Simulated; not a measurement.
# NaNb2Co, HSE06: a self-consistent calculation at fixed positions

Program: an electronic-structure code (development build), plane waves with its own PAW datasets. The cell is a known structure type with other elements put in, at an estimated volume. It was generated, and needn't be a real material.

## Input

Lengths are in Å, energies in eV and positions fractional. Keys for the starting density, mixing and convergence are left out.

```yaml
crystal:
  lattice:
    - [3.421348, 0.0, 0.0]
    - [-1.710674, 2.962977, 0.0]
    - [0.0, -1.975314, 5.717708]
  atoms:
    - { symbol: Na, position: [0.0, 0.0, 0.0] }
    - { symbol: Nb, position: [0.234, 0.468, 0.702] }
    - { symbol: Nb, position: [0.766, 0.532, 0.298] }
    - { symbol: Co, position: [0.5, 0.0, 0.5] }
kpoints:
  mp_grid: { grid: [4, 5, 2], shift: [0, 0, 0] }
magnetization:
  spin_polarized: false
scf:
  occupations: { method: fermi_dirac }
hamiltonian:
  pseudopotentials: { kind: paw }
  xc: hse06
basis:
  ecutwfc: 420
```

## Result

The hybrid ran on the mesh above. Its free energy and density were then corrected to a 6×6×3 mesh, by adding the change that a PBE run showed between the two meshes.

- Free energy: -15713.6283 eV per cell, -3928.4071 eV per atom (its zero depends on the PAW datasets)
- Valence electrons: 52
- k-points at the start of the run: 22
- Spin: not polarised

Electrons near each atom are the smooth valence density's integral over a sphere (radii in Å: Na 1.40, Nb 1.40, Co 1.39). The spheres may overlap, only waves up to 11 Å⁻¹ are summed, and the values aren't ionic charges.

| Atom | Electrons |
|---|---|
| Na 1 | 9.00 |
| Nb 2 | 11.70 |
| Nb 3 | 11.70 |
| Co 4 | 18.24 |

Long-wave Fourier components of the smooth valence density, as its integral over the cell times exp(-iG·r), in electrons:

| h k l | d, Å | Re | Im |
|---|---|---|---|
| 0 0 1 | 5.718 | -13.9 | 0.00 |
| 1 0 0 | 2.920 | -4.69 | 0.00 |
| 1 -1 0 | 2.920 | -4.69 | 0.00 |
| 0 1 -1 | 2.920 | -4.69 | 0.00 |
| 0 0 2 | 2.859 | 8.43 | 0.00 |
| 0 1 0 | 2.801 | 6.37 | 0.00 |
| 1 0 -1 | 2.801 | 6.38 | 0.00 |
| 1 -1 1 | 2.801 | 6.37 | 0.00 |
| 0 1 -2 | 2.438 | 26.6 | 0.00 |
| 1 0 1 | 2.438 | 26.6 | 0.00 |
| 1 -1 -1 | 2.438 | 26.6 | 0.00 |
| 1 0 -2 | 2.242 | -0.27 | 0.00 |
| 1 -1 2 | 2.242 | -0.27 | 0.00 |
| 0 1 1 | 2.242 | -0.26 | 0.00 |

This state isn't known to be the ground state.
